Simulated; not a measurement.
# Na5SCoO2, PBE: a self-consistent calculation at fixed positions

Program: an electronic-structure code (development build), plane waves with its own PAW datasets. The cell is strained, with displaced atoms. It was generated, and needn't be a real material.

## Input

Lengths are in Å, energies in eV and positions fractional. Keys for the starting density, mixing and convergence are left out.

```yaml
crystal:
  lattice:
    - [4.571181, -0.046784, 0.043063]
    - [-0.046784, 4.533111, -0.029994]
    - [0.075449, -0.052552, 8.070724]
  atoms:
    - { symbol: Na, position: [0.030794, 0.971014, 0.481512] }
    - { symbol: S, position: [0.495215, 0.46967, 0.477667] }
    - { symbol: Na, position: [0.044925, 0.499212, 0.255414] }
    - { symbol: Na, position: [0.528922, 0.997486, 0.257242] }
    - { symbol: Na, position: [0.023733, 0.48085, 0.737789] }
    - { symbol: Na, position: [0.526563, 0.983997, 0.745865] }
    - { symbol: Co, position: [0.00375, 0.043299, 0.980935] }
    - { symbol: O, position: [0.997415, 0.004649, 0.207426] }
    - { symbol: O, position: [0.005391, 0.991187, 0.779403] }
kpoints:
  mp_grid: { grid: [4, 4, 3], shift: [0.5, 0.5, 0.0] }
magnetization:
  spin_polarized: false
scf:
  occupations: { method: fermi_dirac }
  lower_state_search: "off"
hamiltonian:
  pseudopotentials: { kind: paw }
  xc: pbe
basis:
  ecutwfc: 420
```

## Result

- Free energy: -14598.5843 eV per cell, -1622.0649 eV per atom (its zero depends on the PAW datasets)
- Energy extrapolated to zero smearing: -14598.4311 eV per cell
- Valence electrons: 80
- k-points at the start of the run: 24
- Spin: not polarised

Electrons near each atom are the smooth valence density's integral over a sphere (radii in Å: Na 1.40, S 1.32, Co 1.39, O 0.95). The spheres may overlap, only waves up to 11 Å⁻¹ are summed, and the values aren't ionic charges.

| Atom | Electrons |
|---|---|
| Na 1 | 8.37 |
| S 2 | 5.27 |
| Na 3 | 8.41 |
| Na 4 | 8.43 |
| Na 5 | 8.39 |
| Na 6 | 8.38 |
| Co 7 | 17.57 |
| O 8 | 5.65 |
| O 9 | 5.77 |

Long-wave Fourier components of the smooth valence density, as its integral over the cell times exp(-iG·r), in electrons:

| h k l | d, Å | Re | Im |
|---|---|---|---|
| 0 0 1 | 8.069 | 3.39 | 0.23 |
| 1 0 0 | 4.570 | 28.6 | -2.66 |
| 0 1 0 | 4.532 | 28.2 | -3.41 |
| 0 0 2 | 4.035 | -13.9 | 5.09 |
| 1 0 1 | 4.008 | 12.2 | 2.91 |
| 0 1 -1 | 3.973 | 12.5 | -5.75 |
| 1 0 -1 | 3.945 | 13.5 | -0.37 |
| 0 1 1 | 3.930 | 13.0 | -2.90 |
| 1 -1 0 | 3.251 | 4.91 | 6.92 |
| 1 1 0 | 3.186 | 4.47 | 0.52 |
| 1 0 2 | 3.053 | 8.33 | 1.23 |
| 1 -1 1 | 3.039 | 5.94 | 6.10 |
| 0 1 -2 | 3.033 | 6.82 | -6.52 |
| 1 0 -2 | 2.997 | 7.54 | -3.27 |

This state isn't known to be the ground state.
